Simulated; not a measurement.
# Be2C, PBE: a self-consistent calculation at fixed positions

Program: an electronic-structure code (development build), plane waves with its own PAW datasets. The cell is strained, with displaced atoms. It was generated, and needn't be a real material.

## Input

Lengths are in Å, energies in eV and positions fractional. Keys for the starting density, mixing and convergence are left out.

```yaml
crystal:
  lattice:
    - [-0.000683, 2.176765, 2.194851]
    - [2.21215, -0.016078, 2.210246]
    - [2.18065, 2.16066, 0.015422]
  atoms:
    - { symbol: Be, position: [0.247193, 0.242374, 0.254547] }
    - { symbol: Be, position: [0.767976, 0.729132, 0.751704] }
    - { symbol: C, position: [0.979551, 0.015665, 0.007511] }
kpoints:
  mp_grid: { grid: [7, 7, 7], shift: [0.5, 0.0, 0.0] }
magnetization:
  spin_polarized: false
scf:
  occupations: { method: cold, width: 0.0591 }
  lower_state_search: "off"
hamiltonian:
  pseudopotentials: { kind: paw }
  xc: pbe
basis:
  ecutwfc: 420
```

## Result

- Free energy: -437.1023 eV per cell, -145.7008 eV per atom (its zero depends on the PAW datasets)
- Energy extrapolated to zero smearing: -437.1023 eV per cell
- Valence electrons: 8
- k-points at the start of the run: 172
- Spin: not polarised

Electrons near each atom are the smooth valence density's integral over a sphere (radii in Å: Be 1.31, C 1.06). The spheres may overlap, only waves up to 11 Å⁻¹ are summed, and the values aren't ionic charges.

| Atom | Electrons |
|---|---|
| Be 1 | 3.02 |
| Be 2 | 3.02 |
| C 3 | 4.12 |

Long-wave Fourier components of the smooth valence density, as its integral over the cell times exp(-iG·r), in electrons:

| h k l | d, Å | Re | Im |
|---|---|---|---|
| 0 1 0 | 2.552 | 2.02 | -0.23 |
| 1 0 0 | 2.529 | 2.06 | 0.27 |
| 1 1 1 | 2.527 | 2.01 | -0.04 |
| 0 0 1 | 2.504 | 1.98 | -0.10 |
| 0 1 1 | 2.196 | 1.16 | -0.28 |
| 1 1 0 | 2.195 | 1.17 | 0.03 |
| 1 0 1 | 2.177 | 1.16 | 0.17 |
| 1 2 1 | 1.563 | 0.41 | -0.07 |
| 1 -1 0 | 1.558 | 0.40 | 0.13 |
| 2 1 1 | 1.546 | 0.39 | 0.05 |
| 0 1 -1 | 1.545 | 0.37 | -0.04 |
| 1 0 -1 | 1.542 | 0.37 | 0.09 |
| 1 1 2 | 1.535 | 0.35 | -0.03 |
| 0 2 1 | 1.334 | 0.16 | -0.07 |

This state isn't known to be the ground state.
